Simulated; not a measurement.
# Rb3CeF6, a composed functional: a self-consistent calculation at fixed positions

Program: an electronic-structure code (development build), plane waves with its own PAW datasets. The cell is a known structure type with other elements put in, at an estimated volume. It was generated, and needn't be a real material.

## Input

Lengths are in Å, energies in eV and positions fractional. Keys for the starting density, mixing and convergence are left out.

```yaml
crystal:
  lattice:
    - [0.0, 4.911445, 4.911445]
    - [4.911445, 0.0, 4.911445]
    - [4.911445, 4.911445, 0.0]
  atoms:
    - { symbol: Rb, position: [0.5, 0.5, 0.5] }
    - { symbol: Rb, position: [0.25, 0.25, 0.25] }
    - { symbol: Rb, position: [0.75, 0.75, 0.75] }
    - { symbol: Ce, position: [0.0, 0.0, 0.0] }
    - { symbol: F, position: [0.8, 0.2, 0.2] }
    - { symbol: F, position: [0.2, 0.8, 0.2] }
    - { symbol: F, position: [0.2, 0.8, 0.8] }
    - { symbol: F, position: [0.8, 0.2, 0.8] }
    - { symbol: F, position: [0.2, 0.2, 0.8] }
    - { symbol: F, position: [0.8, 0.8, 0.2] }
kpoints:
  mp_grid: { grid: [3, 3, 3], shift: [0.0, 0.0, 0.0] }
magnetization:
  spin_polarized: false
scf:
  occupations: { method: fermi_dirac, width: 0.0573 }
  lower_state_search: "off"
hamiltonian:
  pseudopotentials: { kind: paw }
  xc:
    exchange: { pbe: { weight: 1.0, kappa: 0.97, mu: 0.1505 } }
    correlation: lyp
basis:
  ecutwfc: 420
```

## Result

- Free energy: -21009.5528 eV per cell, -2100.9553 eV per atom (its zero depends on the PAW datasets)
- Energy extrapolated to zero smearing: -21009.5214 eV per cell
- Valence electrons: 81
- k-points at the start of the run: 4
- Spin: not polarised

Electrons near each atom are the smooth valence density's integral over a sphere (radii in Å: Rb 1.40, Ce 1.40, F 0.96). The spheres may overlap, only waves up to 11 Å⁻¹ are summed, and the values aren't ionic charges.

| Atom | Electrons |
|---|---|
| Rb 1 | 7.44 |
| Rb 2 | 7.41 |
| Rb 3 | 7.41 |
| Ce 4 | 10.73 |
| F 5 | 6.77 |
| F 6 | 6.77 |
| F 7 | 6.77 |
| F 8 | 6.77 |
| F 9 | 6.77 |
| F 10 | 6.77 |

Long-wave Fourier components of the smooth valence density, as its integral over the cell times exp(-iG·r), in electrons:

| h k l | d, Å | Re | Im |
|---|---|---|---|
| 0 0 1 | 5.671 | 14.2 | 0.00 |
| 0 1 0 | 5.671 | 14.2 | 0.00 |
| 1 0 0 | 5.671 | 14.2 | 0.00 |
| 1 1 1 | 5.671 | 14.2 | 0.00 |
| 0 1 1 | 4.911 | 17.3 | 0.00 |
| 1 0 1 | 4.911 | 17.3 | 0.00 |
| 1 1 0 | 4.911 | 17.3 | 0.00 |
| 0 1 -1 | 3.473 | 13.1 | 0.00 |
| 1 0 -1 | 3.473 | 13.1 | 0.00 |
| 1 1 2 | 3.473 | 13.1 | 0.00 |
| 1 2 1 | 3.473 | 13.1 | 0.00 |
| 1 -1 0 | 3.473 | 13.1 | 0.00 |
| 2 1 1 | 3.473 | 13.1 | 0.00 |
| 0 1 2 | 2.962 | -1.63 | 0.00 |

This state isn't known to be the ground state.
